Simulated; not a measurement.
# H2Pd2S2, r2SCAN: a self-consistent calculation at fixed positions

Program: an electronic-structure code (development build), plane waves with its own PAW datasets. The cell is a known structure type with other elements put in, then strained and with its atoms displaced. It was generated, and needn't be a real material.

## Input

Lengths are in Å, energies in eV and positions fractional. Keys for the starting density, mixing and convergence are left out.

```yaml
crystal:
  lattice:
    - [2.497421, 3.13813, -0.098059]
    - [2.439469, -3.091591, 0.053609]
    - [0.045973, 0.125972, -5.572307]
  atoms:
    - { symbol: H, position: [0.398945, 0.611603, 0.75831] }
    - { symbol: H, position: [0.637893, 0.429978, 0.255376] }
    - { symbol: Pd, position: [0.988701, 0.987203, 0.993956] }
    - { symbol: Pd, position: [0.015073, 0.025038, 0.497665] }
    - { symbol: S, position: [0.787584, 0.206211, 0.74423] }
    - { symbol: S, position: [0.200094, 0.78471, 0.234192] }
kpoints:
  mp_grid: { grid: [5, 5, 3], shift: [0.0, 0.5, 0.0] }
magnetization:
  spin_polarized: false
scf:
  occupations: { method: gaussian, width: 0.0901 }
  lower_state_search: "off"
hamiltonian:
  pseudopotentials: { kind: paw }
  xc: r2scan
basis:
  ecutwfc: 500
```

## Result

- Free energy: -15805.0913 eV per cell, -2634.1819 eV per atom (its zero depends on the PAW datasets)
- Energy extrapolated to zero smearing: -15805.0861 eV per cell
- Valence electrons: 50
- k-points at the start of the run: 38
- Spin: not polarised

Electrons near each atom are the smooth valence density's integral over a sphere (radii in Å: H 0.66, Pd 1.40, S 1.32). The spheres may overlap, only waves up to 11 Å⁻¹ are summed, and the values aren't ionic charges.

| Atom | Electrons |
|---|---|
| H 1 | 0.44 |
| H 2 | 0.44 |
| Pd 3 | 18.19 |
| Pd 4 | 18.36 |
| S 5 | 6.76 |
| S 6 | 6.52 |

Long-wave Fourier components of the smooth valence density, as its integral over the cell times exp(-iG·r), in electrons:

| h k l | d, Å | Re | Im |
|---|---|---|---|
| 0 0 1 | 5.567 | 0.30 | 0.38 |
| 1 0 0 | 3.902 | 28.2 | -0.13 |
| 0 1 0 | 3.834 | 27.4 | -0.83 |
| 1 0 1 | 3.261 | -4.75 | 1.57 |
| 0 1 -1 | 3.181 | -4.61 | 2.72 |
| 0 1 1 | 3.134 | 4.75 | 3.77 |
| 1 0 -1 | 3.133 | 4.59 | 1.59 |
| 1 -1 0 | 3.112 | 19.5 | 0.60 |
| 0 0 2 | 2.784 | 16.3 | 0.62 |
| 1 -1 1 | 2.772 | -3.38 | -0.71 |
| 1 -1 -1 | 2.664 | 3.01 | -1.10 |
| 1 1 0 | 2.468 | 23.4 | -0.95 |
| 1 0 2 | 2.313 | 17.6 | 0.41 |
| 1 1 1 | 2.270 | 0.12 | 3.81 |

This state isn't known to be the ground state.
